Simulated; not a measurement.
# AgCdK2Se4, PBE: a self-consistent calculation at fixed positions

Program: an electronic-structure code (development build), plane waves with its own PAW datasets. The cell is a known structure type with other elements put in, at an estimated volume. It was generated, and needn't be a real material.

## Input

Lengths are in Å, energies in eV and positions fractional. Keys for the starting density, mixing and convergence are left out.

```yaml
crystal:
  lattice:
    - [-3.986236, 3.986236, 3.433664]
    - [3.986236, -3.986236, 3.433664]
    - [3.986236, 3.986236, -3.433664]
  atoms:
    - { symbol: Ag, position: [0.5, 0.5, 0.0] }
    - { symbol: Cd, position: [0.0, 0.0, 0.0] }
    - { symbol: K, position: [0.5, 0.0, 0.5] }
    - { symbol: K, position: [0.0, 0.5, 0.5] }
    - { symbol: Se, position: [0.5641, 0.5641, 0.6556] }
    - { symbol: Se, position: [0.4359, 0.0915, 0.0] }
    - { symbol: Se, position: [0.9085, 0.9085, 0.3444] }
    - { symbol: Se, position: [0.0915, 0.4359, 0.0] }
kpoints:
  mp_grid: { grid: [4, 4, 3], shift: [0.0, 0.0, 0.0] }
magnetization:
  spin_polarized: false
scf:
  occupations: { method: fermi_dirac }
  lower_state_search: "off"
hamiltonian:
  pseudopotentials: { kind: paw }
  xc: pbe
basis:
  ecutwfc: 420
```

## Result

- Free energy: -40800.3202 eV per cell, -5100.0400 eV per atom (its zero depends on the PAW datasets)
- Energy extrapolated to zero smearing: -40800.1847 eV per cell
- Valence electrons: 121
- k-points at the start of the run: 17
- Spin: not polarised

Electrons near each atom are the smooth valence density's integral over a sphere (radii in Å: Ag 1.40, Cd 1.40, K 1.40, Se 1.40). The spheres may overlap, only waves up to 11 Å⁻¹ are summed, and the values aren't ionic charges.

| Atom | Electrons |
|---|---|
| Ag 1 | 18.14 |
| Cd 2 | 18.74 |
| K 3 | 7.83 |
| K 4 | 7.83 |
| Se 5 | 14.93 |
| Se 6 | 14.93 |
| Se 7 | 14.93 |
| Se 8 | 14.93 |

Long-wave Fourier components of the smooth valence density, as its integral over the cell times exp(-iG·r), in electrons:

| h k l | d, Å | Re | Im |
|---|---|---|---|
| 0 0 1 | 5.637 | 32.1 | 0.00 |
| 1 -1 0 | 5.637 | 32.1 | 0.00 |
| 0 1 0 | 5.203 | -1.37 | 0.00 |
| 0 1 -1 | 5.203 | -1.37 | 0.00 |
| 1 0 0 | 5.203 | -1.37 | 0.00 |
| 1 0 -1 | 5.203 | -1.37 | 0.00 |
| 1 -1 1 | 3.986 | 14.5 | 0.00 |
| 1 -1 -1 | 3.986 | 14.5 | 0.00 |
| 1 1 -1 | 3.434 | -6.95 | 0.00 |
| 0 1 1 | 3.164 | 1.89 | -32.8 |
| 0 1 -2 | 3.164 | 1.89 | -32.8 |
| 1 0 1 | 3.164 | 1.89 | -32.8 |
| 1 0 -2 | 3.164 | 1.89 | -32.8 |
| 1 -2 0 | 3.164 | 1.89 | -32.8 |

This state isn't known to be the ground state.
